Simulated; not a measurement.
# Cr2Te2, r2SCAN: a self-consistent calculation at fixed positions

Program: an electronic-structure code (development build), plane waves with its own PAW datasets. The cell matches entry 9008891 of the Crystallography Open Database, at 1.038 times its volume per atom.

## Input

Lengths are in Å, energies in eV and positions fractional. Keys for the starting density, mixing and convergence are left out.

```yaml
crystal:
  lattice:
    - [4.031276, 0.0, 0.0]
    - [-2.015638, 3.49119, 0.0]
    - [0.0, 0.0, 6.289438]
  atoms:
    - { symbol: Cr, position: [0.0, 0.0, 0.0] }
    - { symbol: Cr, position: [0.0, 0.0, 0.5] }
    - { symbol: Te, position: [0.33333, 0.66667, 0.25] }
    - { symbol: Te, position: [0.66666, 0.33333, 0.75] }
kpoints:
  mp_grid: { grid: [5, 5, 3], shift: [0.0, 0.0, 0.5] }
magnetization:
  spin_polarized: false
scf:
  occupations: { method: fermi_dirac, width: 0.0619 }
  lower_state_search: "off"
hamiltonian:
  pseudopotentials: { kind: paw }
  xc: r2scan
basis:
  ecutwfc: 500
```

## Result

- Free energy: -20752.2093 eV per cell, -5188.0523 eV per atom (its zero depends on the PAW datasets)
- Energy extrapolated to zero smearing: -20752.1357 eV per cell
- Valence electrons: 60
- k-points at the start of the run: 10
- Spin: not polarised

Electrons near each atom are the smooth valence density's integral over a sphere (radii in Å: Cr 1.40, Te 1.40). The spheres may overlap, only waves up to 11 Å⁻¹ are summed, and the values aren't ionic charges.

| Atom | Electrons |
|---|---|
| Cr 1 | 13.09 |
| Cr 2 | 13.09 |
| Te 3 | 14.20 |
| Te 4 | 14.20 |

Long-wave Fourier components of the smooth valence density, as its integral over the cell times exp(-iG·r), in electrons:

| h k l | d, Å | Re | Im |
|---|---|---|---|
| 0 1 0 | 3.491 | 9.92 | 0.00 |
| 1 0 0 | 3.491 | 9.92 | 0.00 |
| 1 -1 0 | 3.491 | 9.92 | 0.00 |
| 0 0 2 | 3.145 | -0.26 | 0.00 |
| 0 1 1 | 3.053 | 16.4 | 0.00 |
| 0 1 -1 | 3.053 | -16.4 | 0.00 |
| 1 0 1 | 3.053 | -16.4 | 0.00 |
| 1 0 -1 | 3.053 | 16.4 | 0.00 |
| 1 -1 1 | 3.053 | 16.4 | 0.00 |
| 1 -1 -1 | 3.053 | -16.4 | 0.00 |
| 0 1 2 | 2.337 | 22.6 | 0.00 |
| 0 1 -2 | 2.337 | 22.6 | 0.00 |
| 1 0 2 | 2.337 | 22.6 | 0.00 |
| 1 0 -2 | 2.337 | 22.6 | 0.00 |

This state isn't known to be the ground state.
